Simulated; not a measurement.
# Te4In4Br4, a composed functional: a self-consistent calculation at fixed positions

Program: an electronic-structure code (development build), plane waves with its own PAW datasets. The cell is strained, with displaced atoms. It was generated, and needn't be a real material.

## Input

Lengths are in Å, energies in eV and positions fractional. Keys for the starting density, mixing and convergence are left out.

```yaml
crystal:
  lattice:
    - [7.240347, -0.149263, -0.047977]
    - [-0.153873, 7.381101, 0.046426]
    - [3.383204, -0.025443, 7.465518]
  atoms:
    - { symbol: Te, position: [0.801422, 0.139565, 0.453497] }
    - { symbol: Te, position: [0.729154, 0.629545, 0.058539] }
    - { symbol: Te, position: [0.253025, 0.863525, 0.576233] }
    - { symbol: Te, position: [0.276526, 0.371689, 0.917158] }
    - { symbol: In, position: [0.846045, 0.325086, 0.12747] }
    - { symbol: In, position: [0.638665, 0.780568, 0.365367] }
    - { symbol: In, position: [0.103396, 0.68818, 0.88129] }
    - { symbol: In, position: [0.373374, 0.220343, 0.619151] }
    - { symbol: Br, position: [0.770154, 0.09563, 0.911534] }
    - { symbol: Br, position: [0.73766, 0.587209, 0.564975] }
    - { symbol: Br, position: [0.24276, 0.869717, 0.037557] }
    - { symbol: Br, position: [0.242811, 0.433064, 0.429649] }
kpoints:
  mp_grid: { grid: [3, 3, 3], shift: [0.5, 0.5, 0.5] }
magnetization:
  spin_polarized: false
scf:
  occupations: { method: methfessel_paxton, width: 0.1484 }
  lower_state_search: "off"
hamiltonian:
  pseudopotentials: { kind: paw }
  xc: { exchange: { rpw86: 0.12, rpbe: 0.88 }, correlation: pbe }
basis:
  ecutwfc: 420
```

## Result

- Free energy: -61595.3022 eV per cell, -5132.9419 eV per atom (its zero depends on the PAW datasets)
- Energy extrapolated to zero smearing: -61595.3022 eV per cell
- Valence electrons: 144
- k-points at the start of the run: 14
- Spin: not polarised

Electrons near each atom are the smooth valence density's integral over a sphere (radii in Å: Te 1.40, In 1.40, Br 1.40). The spheres may overlap, only waves up to 11 Å⁻¹ are summed, and the values aren't ionic charges.

| Atom | Electrons |
|---|---|
| Te 1 | 14.02 |
| Te 2 | 14.35 |
| Te 3 | 14.24 |
| Te 4 | 14.24 |
| In 5 | 11.48 |
| In 6 | 11.53 |
| In 7 | 11.82 |
| In 8 | 11.51 |
| Br 9 | 6.07 |
| Br 10 | 6.12 |
| Br 11 | 6.23 |
| Br 12 | 6.06 |

Long-wave Fourier components of the smooth valence density, as its integral over the cell times exp(-iG·r), in electrons:

| h k l | d, Å | Re | Im |
|---|---|---|---|
| 0 0 1 | 7.487 | -0.26 | 4.89 |
| 0 1 0 | 7.376 | -8.01 | 1.96 |
| 1 0 0 | 6.610 | 1.08 | 2.20 |
| 1 0 1 | 6.417 | 50.6 | 1.05 |
| 0 1 1 | 5.286 | -22.6 | 5.99 |
| 0 1 -1 | 5.223 | -27.6 | 0.93 |
| 1 -1 0 | 5.031 | -3.37 | -0.33 |
| 1 -1 1 | 4.918 | 19.2 | -6.64 |
| 1 1 0 | 4.821 | -1.44 | -1.45 |
| 1 1 1 | 4.768 | -28.5 | 3.12 |
| 1 0 -1 | 4.183 | -18.7 | 1.64 |
| 1 0 2 | 4.037 | 4.11 | 6.54 |
| 0 0 2 | 3.744 | 40.2 | 1.11 |
| 1 -1 -1 | 3.692 | -11.9 | -4.59 |

This state isn't known to be the ground state.
